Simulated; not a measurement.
# Th2S4, PBEsol with spin-orbit coupling: a self-consistent calculation at fixed positions

Program: an electronic-structure code (development build), plane waves with its own PAW datasets. The cell is a known structure type with other elements put in, then strained and with its atoms displaced. It was generated, and needn't be a real material.

## Input

Lengths are in Å, energies in eV and positions fractional. Keys for the starting density, mixing and convergence are left out.

```yaml
crystal:
  lattice:
    - [4.111027, -0.000288, -0.000384]
    - [-0.000288, 4.109744, -0.000445]
    - [-0.000775, -0.000899, 8.301175]
  atoms:
    - { symbol: Th, position: [0.006295, 0.005598, 0.029324] }
    - { symbol: Th, position: [0.531854, 0.491692, 0.47879] }
    - { symbol: S, position: [0.046084, 0.010415, 0.3804] }
    - { symbol: S, position: [0.522799, 0.522104, 0.109197] }
    - { symbol: S, position: [0.491248, 0.060905, 0.734721] }
    - { symbol: S, position: [0.008876, 0.479053, 0.731152] }
kpoints:
  mp_grid: { grid: [5, 5, 2], shift: [0.5, 0.5, 0.0] }
magnetization:
  noncollinear: true
  spin_orbit: true
scf:
  occupations: { method: fermi_dirac, width: 0.1442 }
hamiltonian:
  pseudopotentials: { kind: paw_fr }
  xc: pbesol
basis:
  ecutwfc: 420
```

## Result

- Free energy: -29805.0019 eV per cell, -4967.5003 eV per atom (its zero depends on the PAW datasets)
- Energy extrapolated to zero smearing: -29804.8954 eV per cell
- Valence electrons: 48
- k-points at the start of the run: 26
- Spin: spinor wavefunctions, with every site's spin moment under 0.01 μB

Electrons near each atom are the smooth valence density's integral over a sphere (radii in Å: Th 1.40, S 1.32). The spheres may overlap, only waves up to 11 Å⁻¹ are summed, and the values aren't ionic charges.

| Atom | Electrons |
|---|---|
| Th 1 | 8.42 |
| Th 2 | 8.48 |
| S 3 | 5.36 |
| S 4 | 5.35 |
| S 5 | 5.26 |
| S 6 | 5.25 |

Long-wave Fourier components of the smooth valence density, as its integral over the cell times exp(-iG·r), in electrons:

| h k l | d, Å | Re | Im |
|---|---|---|---|
| 0 0 1 | 8.301 | -1.03 | 0.52 |
| 0 0 2 | 4.151 | 5.25 | -2.31 |
| 1 0 0 | 4.111 | -0.04 | 0.02 |
| 0 1 0 | 4.110 | -0.25 | -2.20 |
| 1 0 -1 | 3.684 | 5.20 | 0.33 |
| 1 0 1 | 3.684 | 5.39 | -0.52 |
| 0 1 -1 | 3.683 | 3.66 | 1.56 |
| 0 1 1 | 3.683 | 7.28 | 0.13 |
| 1 0 -2 | 2.921 | -1.18 | -1.66 |
| 0 1 -2 | 2.921 | -0.61 | -1.94 |
| 1 0 2 | 2.921 | 0.43 | 3.38 |
| 0 1 2 | 2.920 | -0.06 | 3.78 |
| 1 -1 0 | 2.907 | 7.28 | -2.09 |
| 1 1 0 | 2.906 | 7.03 | -1.75 |

This state isn't known to be the ground state.
